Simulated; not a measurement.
# Te4Ho2, PBE: a self-consistent calculation at fixed positions

Program: an electronic-structure code (development build), plane waves with its own PAW datasets. The cell is a known structure type with other elements put in, at an estimated volume. It was generated, and needn't be a real material.

## Input

Lengths are in Å, energies in eV and positions fractional. Keys for the starting density, mixing and convergence are left out.

```yaml
crystal:
  lattice:
    - [4.472116, 0.0, 0.0]
    - [0.0, 4.472116, 0.0]
    - [0.0, 0.0, 9.007053]
  atoms:
    - { symbol: Te, position: [0.0, 0.0, 0.0] }
    - { symbol: Te, position: [0.5, 0.5, 0.0] }
    - { symbol: Te, position: [0.5, 0.0, 0.638] }
    - { symbol: Te, position: [0.0, 0.5, 0.362] }
    - { symbol: Ho, position: [0.5, 0.0, 0.275] }
    - { symbol: Ho, position: [0.0, 0.5, 0.725] }
kpoints:
  mp_grid: { grid: [4, 4, 2], shift: [0.5, 0.5, 0.0] }
magnetization:
  spin_polarized: false
scf:
  occupations: { method: fermi_dirac }
  lower_state_search: "off"
hamiltonian:
  pseudopotentials: { kind: paw }
  xc: pbe
basis:
  ecutwfc: 420
```

## Result

- Free energy: -50560.5934 eV per cell, -8426.7656 eV per atom (its zero depends on the PAW datasets)
- Energy extrapolated to zero smearing: -50559.8847 eV per cell
- Valence electrons: 106
- k-points at the start of the run: 6
- Spin: not polarised

Electrons near each atom are the smooth valence density's integral over a sphere (radii in Å: Te 1.40, Ho 1.40). The spheres may overlap, only waves up to 11 Å⁻¹ are summed, and the values aren't ionic charges.

| Atom | Electrons |
|---|---|
| Te 1 | 14.06 |
| Te 2 | 14.06 |
| Te 3 | 14.15 |
| Te 4 | 14.15 |
| Ho 5 | 18.84 |
| Ho 6 | 18.84 |

Long-wave Fourier components of the smooth valence density, as its integral over the cell times exp(-iG·r), in electrons:

| h k l | d, Å | Re | Im |
|---|---|---|---|
| 0 0 1 | 9.007 | 4.23 | 0.00 |
| 0 0 2 | 4.503 | -11.4 | 0.00 |
| 0 1 1 | 4.006 | 0.00 | -13.7 |
| 0 1 -1 | 4.006 | 0.00 | 13.7 |
| 1 0 1 | 4.006 | 0.00 | 13.7 |
| 1 0 -1 | 4.006 | 0.00 | -13.7 |
| 0 1 2 | 3.173 | 0.00 | -10.8 |
| 0 1 -2 | 3.173 | 0.00 | 10.8 |
| 1 0 2 | 3.173 | 0.00 | 10.8 |
| 1 0 -2 | 3.173 | 0.00 | -10.8 |
| 1 1 0 | 3.162 | -28.0 | 0.00 |
| 1 -1 0 | 3.162 | -28.0 | 0.00 |
| 0 0 3 | 3.002 | 46.9 | 0.00 |
| 1 1 1 | 2.984 | 35.0 | 0.00 |

This state isn't known to be the ground state.
